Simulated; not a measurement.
# Ba2As2Zn2F2, PBE: a self-consistent calculation at fixed positions

Program: an electronic-structure code (development build), plane waves with its own PAW datasets. The cell is a crystal's, with a point defect. It was generated, and needn't be a real material.

## Input

Lengths are in Å, energies in eV and positions fractional. Keys for the starting density, mixing and convergence are left out.

```yaml
crystal:
  lattice:
    - [4.215125, 0.004967, 0.007898]
    - [0.004967, 4.19548, 0.001803]
    - [0.017971, 0.004103, 9.577803]
  atoms:
    - { symbol: Ba, position: [0.284994, 0.249555, 0.326611] }
    - { symbol: Ba, position: [0.697525, 0.732876, 0.676151] }
    - { symbol: As, position: [0.231342, 0.732365, 0.012207] }
    - { symbol: Zn, position: [0.75314, 0.261433, 0.010596] }
    - { symbol: As, position: [0.802682, 0.682443, 0.12446] }
    - { symbol: Zn, position: [0.194841, 0.181815, 0.86711] }
    - { symbol: F, position: [0.267777, 0.826298, 0.530784] }
    - { symbol: F, position: [0.776312, 0.331667, 0.493993] }
kpoints:
  mp_grid: { grid: [4, 4, 2], shift: [0.5, 0.5, 0.0] }
magnetization:
  spin_polarized: false
scf:
  occupations: { method: fermi_dirac }
  lower_state_search: "off"
hamiltonian:
  pseudopotentials: { kind: paw }
  xc: pbe
basis:
  ecutwfc: 420
```

## Result

- Free energy: -29870.7573 eV per cell, -3733.8447 eV per atom (its zero depends on the PAW datasets)
- Energy extrapolated to zero smearing: -29870.7353 eV per cell
- Valence electrons: 88
- k-points at the start of the run: 16
- Spin: not polarised

Electrons near each atom are the smooth valence density's integral over a sphere (radii in Å: Ba 1.40, As 1.40, Zn 1.40, F 0.96). The spheres may overlap, only waves up to 11 Å⁻¹ are summed, and the values aren't ionic charges.

| Atom | Electrons |
|---|---|
| Ba 1 | 7.36 |
| Ba 2 | 7.43 |
| As 3 | 14.51 |
| Zn 4 | 11.74 |
| As 5 | 14.76 |
| Zn 6 | 11.47 |
| F 7 | 6.71 |
| F 8 | 6.70 |

Long-wave Fourier components of the smooth valence density, as the integral over the cell of the density times exp(-iG·r), in electrons:

| h k l | d, Å | Re | Im |
|---|---|---|---|
| 0 0 1 | 9.578 | 22.1 | -2.23 |
| 0 0 2 | 4.789 | 26.7 | -7.55 |
| 1 0 0 | 4.215 | 6.23 | -0.11 |
| 0 1 0 | 4.196 | -3.66 | 4.13 |
| 1 0 1 | 3.863 | 14.3 | -1.18 |
| 1 0 -1 | 3.853 | 0.21 | 0.89 |
| 0 1 1 | 3.844 | 1.91 | 10.4 |
| 0 1 -1 | 3.842 | -6.31 | -2.93 |
| 0 0 3 | 3.193 | 1.23 | -4.12 |
| 1 0 2 | 3.170 | 23.5 | -0.54 |
| 1 0 -2 | 3.158 | -18.2 | -0.47 |
| 0 1 2 | 3.157 | 24.0 | 9.42 |
| 0 1 -2 | 3.154 | -28.4 | -5.12 |
| 1 1 0 | 2.977 | 4.58 | -12.6 |

This state isn't known to be the ground state.
